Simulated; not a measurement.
# NNiMn3, a composed functional: a self-consistent calculation at fixed positions

Program: an electronic-structure code (development build), plane waves with its own PAW datasets. The cell is a known structure type with other elements put in, at an estimated volume. It was generated, and needn't be a real material.

## Input

Lengths are in Å, energies in eV and positions fractional. Keys for the starting density, mixing and convergence are left out.

```yaml
crystal:
  lattice:
    - [3.966907, 0.0, 0.0]
    - [0.0, 3.966907, 0.0]
    - [0.0, 0.0, 3.966907]
  atoms:
    - { symbol: "N", position: [0.5, 0.5, 0.5] }
    - { symbol: Ni, position: [0.0, 0.0, 0.0] }
    - { symbol: Mn, position: [0.0, 0.5, 0.5] }
    - { symbol: Mn, position: [0.5, 0.0, 0.5] }
    - { symbol: Mn, position: [0.5, 0.5, 0.0] }
kpoints:
  mp_grid: { grid: [3, 3, 3], shift: [0, 0, 0] }
magnetization:
  spin_polarized: false
scf:
  occupations: { method: fermi_dirac, width: 0.0212 }
hamiltonian:
  pseudopotentials: { kind: paw }
  xc: { exchange: pbe, correlation: pbe, exx: { coeff: 0.121 } }
basis:
  ecutwfc: 420
```

## Result

The hybrid ran on the mesh above. Its free energy and density were then corrected to a 5×5×5 mesh, by adding the change that a PBE run showed between the two meshes.

- Free energy: -17913.2461 eV per cell, -3582.6492 eV per atom (its zero depends on the PAW datasets)
- Valence electrons: 68
- k-points at the start of the run: 4
- Spin: not polarised

Electrons near each atom are the smooth valence density's integral over a sphere (radii in Å: N 1.02, Ni 1.38, Mn 1.40). The spheres may overlap, only waves up to 11 Å⁻¹ are summed, and the values aren't ionic charges.

| Atom | Electrons |
|---|---|
| N 1 | 5.06 |
| Ni 2 | 17.34 |
| Mn 3 | 14.69 |
| Mn 4 | 14.69 |
| Mn 5 | 14.69 |

Long-wave Fourier components of the smooth valence density, as its integral over the cell times exp(-iG·r), in electrons:

| h k l | d, Å | Re | Im |
|---|---|---|---|
| 0 0 1 | 3.967 | -0.63 | 0.00 |
| 0 1 0 | 3.967 | -0.63 | 0.00 |
| 1 0 0 | 3.967 | -0.63 | 0.00 |
| 0 1 1 | 2.805 | 6.33 | 0.00 |
| 0 1 -1 | 2.805 | 6.33 | 0.00 |
| 1 0 1 | 2.805 | 6.33 | 0.00 |
| 1 0 -1 | 2.805 | 6.33 | 0.00 |
| 1 1 0 | 2.805 | 6.33 | 0.00 |
| 1 -1 0 | 2.805 | 6.33 | 0.00 |
| 1 1 1 | 2.290 | 34.4 | 0.00 |
| 1 1 -1 | 2.290 | 34.4 | 0.00 |
| 1 -1 1 | 2.290 | 34.4 | 0.00 |
| 1 -1 -1 | 2.290 | 34.4 | 0.00 |
| 0 0 2 | 1.984 | 34.6 | 0.00 |

This state isn't known to be the ground state.
